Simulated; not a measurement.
# Pb2Ti2O6, PBE +U: a self-consistent calculation at fixed positions

Program: an electronic-structure code (development build), plane waves with its own PAW datasets. The cell matches entry 2107531 of the Crystallography Open Database, at 0.983 times its volume per atom.

## Input

Lengths are in Å, energies in eV and positions fractional. Keys for the starting density, mixing and convergence are left out.

```yaml
crystal:
  lattice:
    - [3.94208397, 0.0, 0.0]
    - [0.0, 7.88416794, 0.0]
    - [0.0, 0.0, 3.94208397]
  atoms:
    - { symbol: Pb, position: [0.0, 0.0, 0.0] }
    - { symbol: Pb, position: [0.0, 0.5, 0.0] }
    - { symbol: Ti, position: [0.5, 0.25, 0.5] }
    - { symbol: Ti, position: [0.5, 0.75, 0.5] }
    - { symbol: O, position: [0.0, 0.25, 0.5] }
    - { symbol: O, position: [0.0, 0.75, 0.5] }
    - { symbol: O, position: [0.5, 0.0, 0.5] }
    - { symbol: O, position: [0.5, 0.5, 0.5] }
    - { symbol: O, position: [0.5, 0.25, 0.0] }
    - { symbol: O, position: [0.5, 0.75, 0.0] }
kpoints:
  mp_grid: { grid: [5, 3, 5], shift: [0.0, 0.0, 0.0] }
magnetization:
  spin_polarized: true
scf:
  occupations: { method: fermi_dirac, width: 0.0261 }
hamiltonian:
  pseudopotentials: { kind: paw }
  xc: pbe
  hubbard:
    projectors: all-electron-ortho-atomic
    sites: [{ species: Ti, l: d, u_eff: 4.91 }]
basis:
  ecutwfc: 420
```

## Result

- Free energy: -32216.4079 eV per cell, -3221.6408 eV per atom (its zero depends on the PAW datasets)
- Energy extrapolated to zero smearing: -32216.4079 eV per cell
- Valence electrons: 88
- k-points at the start of the run: 12
- Spin: collinear, with every site's spin moment under 0.01 μB

Electrons near each atom are the smooth valence density's integral over a sphere (radii in Å: Pb 1.40, Ti 1.40, O 0.95). The spheres may overlap, only waves up to 11 Å⁻¹ are summed, and the values aren't ionic charges.

| Atom | Electrons |
|---|---|
| Pb 1 | 11.79 |
| Pb 2 | 11.79 |
| Ti 3 | 11.76 |
| Ti 4 | 11.76 |
| O 5 | 5.72 |
| O 6 | 5.72 |
| O 7 | 5.72 |
| O 8 | 5.72 |
| O 9 | 5.72 |
| O 10 | 5.72 |

Long-wave Fourier components of the smooth valence density, as its integral over the cell times exp(-iG·r), in electrons:

| h k l | d, Å | Re | Im |
|---|---|---|---|
| 0 0 1 | 3.942 | -8.55 | 0.00 |
| 0 2 0 | 3.942 | -8.55 | 0.00 |
| 1 0 0 | 3.942 | -8.55 | 0.00 |
| 0 2 1 | 2.788 | 18.5 | 0.00 |
| 0 2 -1 | 2.788 | 18.5 | 0.00 |
| 1 0 1 | 2.788 | 18.5 | 0.00 |
| 1 0 -1 | 2.788 | 18.5 | 0.00 |
| 1 2 0 | 2.788 | 18.5 | 0.00 |
| 1 -2 0 | 2.788 | 18.5 | 0.00 |
| 1 2 1 | 2.276 | 21.1 | 0.00 |
| 1 2 -1 | 2.276 | 21.1 | 0.00 |
| 1 -2 1 | 2.276 | 21.1 | 0.00 |
| 1 -2 -1 | 2.276 | 21.1 | 0.00 |
| 0 0 2 | 1.971 | 35.6 | 0.00 |

This state isn't known to be the ground state.
